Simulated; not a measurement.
# SrO6Ba2Rh, PBE: a self-consistent calculation at fixed positions

Program: an electronic-structure code (development build), plane waves with its own PAW datasets. The cell is a known structure type with other elements put in, then strained and with its atoms displaced. It was generated, and needn't be a real material.

## Input

Lengths are in Å, energies in eV and positions fractional. Keys for the starting density, mixing and convergence are left out.

```yaml
crystal:
  lattice:
    - [2.979033, 3.018237, 4.246142]
    - [3.055085, -3.161914, 4.312156]
    - [6.191621, -0.072452, -0.075411]
  atoms:
    - { symbol: Sr, position: [0.504833, 0.518461, 0.973495] }
    - { symbol: O, position: [0.236312, 0.740154, 0.290755] }
    - { symbol: O, position: [0.798463, 0.275034, 0.681126] }
    - { symbol: O, position: [0.801547, 0.250197, 0.250271] }
    - { symbol: O, position: [0.199428, 0.739864, 0.768077] }
    - { symbol: Ba, position: [0.743986, 0.727928, 0.28643] }
    - { symbol: Ba, position: [0.265499, 0.249503, 0.703994] }
    - { symbol: Rh, position: [0.008837, 0.999165, 0.507084] }
    - { symbol: O, position: [0.255849, 0.195949, 0.294903] }
    - { symbol: O, position: [0.757139, 0.812341, 0.715961] }
kpoints:
  mp_grid: { grid: [4, 4, 4], shift: [0.5, 0.5, 0.5] }
magnetization:
  spin_polarized: false
scf:
  occupations: { method: cold, width: 0.2085 }
  lower_state_search: "off"
hamiltonian:
  pseudopotentials: { kind: paw }
  xc: pbe
basis:
  ecutwfc: 420
```

## Result

- Free energy: -25254.5675 eV per cell, -2525.4567 eV per atom (its zero depends on the PAW datasets)
- Energy extrapolated to zero smearing: -25254.5457 eV per cell
- Valence electrons: 83
- k-points at the start of the run: 32
- Spin: not polarised

Electrons near each atom are the smooth valence density's integral over a sphere (radii in Å: Sr 1.40, O 0.95, Ba 1.40, Rh 1.40). The spheres may overlap, only waves up to 11 Å⁻¹ are summed, and the values aren't ionic charges.

| Atom | Electrons |
|---|---|
| Sr 1 | 8.31 |
| O 2 | 5.55 |
| O 3 | 5.60 |
| O 4 | 5.55 |
| O 5 | 5.61 |
| Ba 6 | 7.34 |
| Ba 7 | 7.34 |
| Rh 8 | 16.78 |
| O 9 | 5.60 |
| O 10 | 5.63 |

Long-wave Fourier components of the smooth valence density, as its integral over the cell times exp(-iG·r), in electrons:

| h k l | d, Å | Re | Im |
|---|---|---|---|
| 0 0 1 | 5.104 | -15.9 | 1.41 |
| 0 1 0 | 5.070 | 8.17 | 0.80 |
| 1 0 0 | 4.978 | 11.4 | -0.78 |
| 1 1 1 | 4.957 | -9.97 | 1.79 |
| 0 1 1 | 4.426 | -19.4 | 2.68 |
| 1 0 1 | 4.319 | -19.0 | 0.79 |
| 1 1 0 | 4.315 | 18.6 | -2.73 |
| 0 1 -1 | 3.108 | -13.8 | 2.57 |
| 1 0 -1 | 3.102 | -14.2 | -0.60 |
| 1 1 2 | 3.094 | 13.5 | -0.51 |
| 1 -1 0 | 3.089 | 13.2 | -0.22 |
| 1 2 1 | 3.077 | -14.0 | -1.73 |
| 2 1 1 | 3.001 | -14.4 | 1.41 |
| 0 1 2 | 2.673 | -1.07 | -2.61 |

This state isn't known to be the ground state.
